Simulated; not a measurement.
# Eu2V2O6, PBEsol: a self-consistent calculation at fixed positions

Program: an electronic-structure code (development build), plane waves with its own PAW datasets. The cell is a known structure type with other elements put in, at an estimated volume. It was generated, and needn't be a real material.

## Input

Lengths are in Å, energies in eV and positions fractional. Keys for the starting density, mixing and convergence are left out.

```yaml
crystal:
  lattice:
    - [8.074622, 0.0, 0.0]
    - [0.0, 4.037311, 0.0]
    - [0.0, 0.0, 4.037311]
  atoms:
    - { symbol: Eu, position: [0.0, 0.0, 0.0], spin: -2.0 }
    - { symbol: Eu, position: [0.5, 0.0, 0.0], spin: 2.0 }
    - { symbol: V, position: [0.25, 0.5, 0.5], spin: -3.07 }
    - { symbol: V, position: [0.75, 0.5, 0.5], spin: 3.07 }
    - { symbol: O, position: [0.25, 0.5, 0.0] }
    - { symbol: O, position: [0.75, 0.5, 0.0] }
    - { symbol: O, position: [0.0, 0.5, 0.5] }
    - { symbol: O, position: [0.5, 0.5, 0.5] }
    - { symbol: O, position: [0.25, 0.0, 0.5] }
    - { symbol: O, position: [0.75, 0.0, 0.5] }
kpoints:
  mp_grid: { grid: [3, 5, 5], shift: [0.5, 0.5, 0.5] }
magnetization:
  spin_polarized: true
  magnetic_field: 8.65
scf:
  occupations: { method: cold, width: 0.0276 }
  lower_state_search: "off"
hamiltonian:
  pseudopotentials: { kind: paw }
  xc: pbesol
basis:
  ecutwfc: 420
```

## Result

- Free energy: -26476.0895 eV per cell, -2647.6089 eV per atom (its zero depends on the PAW datasets)
- Valence electrons: 96
- Spin: collinear
- Total spin moment of the cell: about 0.0 μB

Electrons near each atom are the smooth valence density's integral over a sphere (radii in Å: Eu 1.40, V 1.40, O 0.95). The spheres may overlap, only waves up to 11 Å⁻¹ are summed, and the values aren't ionic charges. The spin moments are the program's own, from other spheres that don't overlap.

| Atom | Electrons | Spin moment, μB |
|---|---|---|
| Eu 1 | 14.64 | -6.62 |
| Eu 2 | 14.64 | 6.62 |
| V 3 | 12.71 | -0.79 |
| V 4 | 12.71 | 0.79 |
| O 5 | 5.61 | 0.03 |
| O 6 | 5.61 | -0.03 |
| O 7 | 5.62 | 0.02 |
| O 8 | 5.62 | -0.02 |
| O 9 | 5.61 | 0.03 |
| O 10 | 5.61 | -0.03 |

Long-wave Fourier components of the smooth valence density, as its integral over the cell times exp(-iG·r), in electrons:

| h k l | d, Å | Re | Im |
|---|---|---|---|
| 0 0 1 | 4.037 | -5.90 | 0.00 |
| 0 1 0 | 4.037 | -5.90 | 0.00 |
| 2 0 0 | 4.037 | -5.86 | 0.00 |
| 0 1 1 | 2.855 | 25.7 | 0.00 |
| 0 1 -1 | 2.855 | 25.7 | 0.00 |
| 2 0 1 | 2.855 | 25.7 | 0.00 |
| 2 0 -1 | 2.855 | 25.7 | 0.00 |
| 2 1 0 | 2.855 | 25.7 | 0.00 |
| 2 -1 0 | 2.855 | 25.7 | 0.00 |
| 2 1 1 | 2.331 | 23.4 | 0.00 |
| 2 1 -1 | 2.331 | 23.4 | 0.00 |
| 2 -1 1 | 2.331 | 23.4 | 0.00 |
| 2 -1 -1 | 2.331 | 23.4 | 0.00 |
| 0 0 2 | 2.019 | 41.7 | 0.00 |

This state isn't known to be the ground state.
